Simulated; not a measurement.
# Cu4Sn2O4, a composed functional: a self-consistent calculation at fixed positions

Program: an electronic-structure code (development build), plane waves with its own PAW datasets. The cell is a known structure type with other elements put in, then strained and with its atoms displaced. It was generated, and needn't be a real material.

## Input

Lengths are in Å, energies in eV and positions fractional. Keys for the starting density, mixing and convergence are left out.

```yaml
crystal:
  lattice:
    - [3.893413, 3.913562, -0.055395]
    - [3.995541, -4.014866, 0.03413]
    - [3.919129, -0.002379, -4.430047]
  atoms:
    - { symbol: Cu, position: [0.003445, 0.991619, 0.021365] }
    - { symbol: Cu, position: [0.987186, 0.987049, 0.50917] }
    - { symbol: Sn, position: [0.361566, 0.612614, 0.765243] }
    - { symbol: Sn, position: [0.624548, 0.376143, 0.242196] }
    - { symbol: O, position: [0.361217, 0.004721, 0.7819] }
    - { symbol: O, position: [0.001477, 0.653839, 0.7048] }
    - { symbol: O, position: [0.624598, 0.01207, 0.220378] }
    - { symbol: O, position: [0.991709, 0.350658, 0.290763] }
    - { symbol: Cu, position: [0.505087, 0.009304, 0.995006] }
    - { symbol: Cu, position: [0.98596, 0.492536, 0.510431] }
kpoints:
  mp_grid: { grid: [2, 2, 2], shift: [0, 0, 0] }
magnetization:
  spin_polarized: false
scf:
  occupations: { method: gaussian, width: 0.0176 }
hamiltonian:
  pseudopotentials: { kind: paw }
  xc:
    exchange: pbe
    correlation: pbe
    exx: { coeff: 0.25, omega: 0.139 }
basis:
  ecutwfc: 420
```

## Result

The hybrid ran on the mesh above. Its free energy and density were then corrected to a 4×4×4 mesh, by adding the change that a PBE run showed between the two meshes.

- Free energy: -40819.1214 eV per cell, -4081.9121 eV per atom (its zero depends on the PAW datasets)
- Valence electrons: 128
- k-points at the start of the run: 8
- Spin: not polarised

Electrons near each atom are the smooth valence density's integral over a sphere (radii in Å: Cu 1.40, Sn 1.40, O 0.95). The spheres may overlap, only waves up to 11 Å⁻¹ are summed, and the values aren't ionic charges.

| Atom | Electrons |
|---|---|
| Cu 1 | 19.15 |
| Cu 2 | 19.35 |
| Sn 3 | 12.08 |
| Sn 4 | 12.14 |
| O 5 | 5.78 |
| O 6 | 5.83 |
| O 7 | 5.79 |
| O 8 | 5.77 |
| Cu 9 | 19.44 |
| Cu 10 | 19.24 |

Long-wave Fourier components of the smooth valence density, as its integral over the cell times exp(-iG·r), in electrons:

| h k l | d, Å | Re | Im |
|---|---|---|---|
| 0 1 0 | 4.807 | 22.3 | -0.55 |
| 0 1 1 | 4.730 | 13.1 | -2.83 |
| 1 0 1 | 4.711 | -15.4 | -2.92 |
| 1 0 0 | 4.653 | 22.4 | 2.28 |
| 0 0 1 | 4.419 | 0.60 | 0.24 |
| 1 -1 0 | 3.962 | -13.0 | -3.23 |
| 1 1 1 | 3.943 | -0.66 | -1.53 |
| 1 -1 1 | 2.983 | -2.91 | -2.25 |
| 1 1 0 | 2.946 | 5.19 | 3.39 |
| 1 1 2 | 2.938 | -0.62 | -2.79 |
| 1 -1 -1 | 2.918 | 3.04 | 1.27 |
| 0 2 1 | 2.832 | 25.2 | -3.10 |
| 2 0 1 | 2.760 | -25.2 | -7.71 |
| 0 1 -1 | 2.633 | 45.3 | 1.14 |

This state isn't known to be the ground state.
